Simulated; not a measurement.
# Hg3Cd, r2SCAN: a self-consistent calculation at fixed positions

Program: an electronic-structure code (development build), plane waves with its own PAW datasets. The cell is a crystal's, with a point defect. It was generated, and needn't be a real material.

## Input

Lengths are in Å, energies in eV and positions fractional. Keys for the starting density, mixing and convergence are left out.

```yaml
crystal:
  lattice:
    - [0.018174, 3.949421, 2.161332]
    - [-3.480559, 1.982414, -2.203265]
    - [-1.720745, -1.013864, 4.356011]
  atoms:
    - { symbol: Hg, position: [0.021519, 0.979381, 0.955913] }
    - { symbol: Hg, position: [0.475143, 0.525212, 0.053433] }
    - { symbol: Cd, position: [0.290318, 0.225437, 0.535376] }
    - { symbol: Hg, position: [0.717062, 0.764735, 0.528686] }
kpoints:
  mp_grid: { grid: [4, 4, 4], shift: [0.0, 0.0, 0.0] }
magnetization:
  spin_polarized: false
scf:
  occupations: { method: fermi_dirac }
  lower_state_search: "off"
hamiltonian:
  pseudopotentials: { kind: paw }
  xc: r2scan
basis:
  ecutwfc: 500
```

## Result

- Free energy: -49750.9226 eV per cell, -12437.7307 eV per atom (its zero depends on the PAW datasets)
- Energy extrapolated to zero smearing: -49750.8946 eV per cell
- Valence electrons: 80
- k-points at the start of the run: 36
- Spin: not polarised

Electrons near each atom are the smooth valence density's integral over a sphere (radii in Å: Hg 1.40, Cd 1.40). The spheres may overlap, only waves up to 11 Å⁻¹ are summed, and the values aren't ionic charges.

| Atom | Electrons |
|---|---|
| Hg 1 | 18.66 |
| Hg 2 | 18.65 |
| Cd 3 | 18.79 |
| Hg 4 | 18.70 |

Long-wave Fourier components of the smooth valence density, as its integral over the cell times exp(-iG·r), in electrons:

| h k l | d, Å | Re | Im |
|---|---|---|---|
| 0 0 1 | 4.419 | -1.30 | 5.56 |
| 0 1 0 | 4.306 | 4.01 | 4.12 |
| 1 0 0 | 4.249 | -7.20 | -4.87 |
| 0 1 -1 | 3.701 | -4.25 | -5.09 |
| 1 0 1 | 3.660 | 7.39 | 3.60 |
| 1 1 0 | 3.434 | -0.59 | -0.24 |
| 1 -1 1 | 2.875 | 1.63 | 6.16 |
| 1 -1 0 | 2.733 | 44.6 | -1.03 |
| 1 1 -1 | 2.713 | 45.1 | 5.39 |
| 1 1 1 | 2.709 | 45.0 | -5.42 |
| 0 1 1 | 2.699 | -1.79 | 11.4 |
| 1 0 -1 | 2.687 | 5.06 | -7.98 |
| 0 1 -2 | 2.267 | 3.94 | -8.20 |
| 1 0 2 | 2.257 | -5.02 | 9.35 |

This state isn't known to be the ground state.
